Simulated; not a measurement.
# MoF3, r2SCAN +U: a self-consistent calculation at fixed positions

Program: an electronic-structure code (development build), plane waves with its own PAW datasets. The cell is a known structure type with other elements put in, at an estimated volume. It was generated, and needn't be a real material.

## Input

Lengths are in Å, energies in eV and positions fractional. Keys for the starting density, mixing and convergence are left out.

```yaml
crystal:
  lattice:
    - [4.07706108, 0.0, 0.0]
    - [0.0, 4.07706108, 0.0]
    - [0.0, 0.0, 4.07706108]
  atoms:
    - { symbol: Mo, position: [0.0, 0.0, 0.0], spin: 3.0 }
    - { symbol: F, position: [0.5, 0.0, 0.0] }
    - { symbol: F, position: [0.0, 0.5, 0.0] }
    - { symbol: F, position: [0.0, 0.0, 0.5] }
kpoints:
  mp_grid: { grid: [5, 5, 5], shift: [0.5, 0.5, 0.5] }
magnetization:
  spin_polarized: true
scf:
  occupations: { method: fermi_dirac }
hamiltonian:
  pseudopotentials: { kind: paw }
  xc: r2scan
  hubbard:
    projectors: all-electron-ortho-atomic
    sites: [{ species: Mo, l: d, u_eff: 3.16 }]
basis:
  ecutwfc: 500
```

## Result

- Free energy: -7396.7515 eV per cell, -1849.1879 eV per atom (its zero depends on the PAW datasets)
- Energy extrapolated to zero smearing: -7396.7515 eV per cell
- Valence electrons: 35
- k-points at the start of the run: 10
- Spin: collinear
- Total spin moment of the cell: about 3.0 μB

Electrons near each atom are the smooth valence density's integral over a sphere (radii in Å: Mo 1.40, F 0.96). The spheres may overlap, only waves up to 11 Å⁻¹ are summed, and the values aren't ionic charges. The spin moments are the program's own, from other spheres that don't overlap.

| Atom | Electrons | Spin moment, μB |
|---|---|---|
| Mo 1 | 12.64 | 1.74 |
| F 2 | 6.81 | 0.06 |
| F 3 | 6.81 | 0.06 |
| F 4 | 6.81 | 0.06 |

Eigenvalues of the Hubbard occupation matrices (spin up; spin down):

- Mo 1 4d: 0.21 0.21 0.98 0.98 0.98; 0.08 0.08 0.08 0.19 0.19

Long-wave Fourier components of the smooth valence density, as the integral over the cell of the density times exp(-iG·r), in electrons:

| h k l | d, Å | Re | Im |
|---|---|---|---|
| 0 0 1 | 4.077 | 15.8 | 0.00 |
| 0 1 0 | 4.077 | 15.8 | 0.00 |
| 1 0 0 | 4.077 | 15.8 | 0.00 |
| 0 1 1 | 2.883 | 1.89 | 0.00 |
| 0 1 -1 | 2.883 | 1.89 | 0.00 |
| 1 0 1 | 2.883 | 1.89 | 0.00 |
| 1 0 -1 | 2.883 | 1.89 | 0.00 |
| 1 1 0 | 2.883 | 1.89 | 0.00 |
| 1 -1 0 | 2.883 | 1.89 | 0.00 |
| 1 1 1 | 2.354 | -8.26 | 0.00 |
| 1 1 -1 | 2.354 | -8.26 | 0.00 |
| 1 -1 1 | 2.354 | -8.26 | 0.00 |
| 1 -1 -1 | 2.354 | -8.26 | 0.00 |
| 0 0 2 | 2.038 | 16.9 | 0.00 |

This state isn't known to be the ground state.
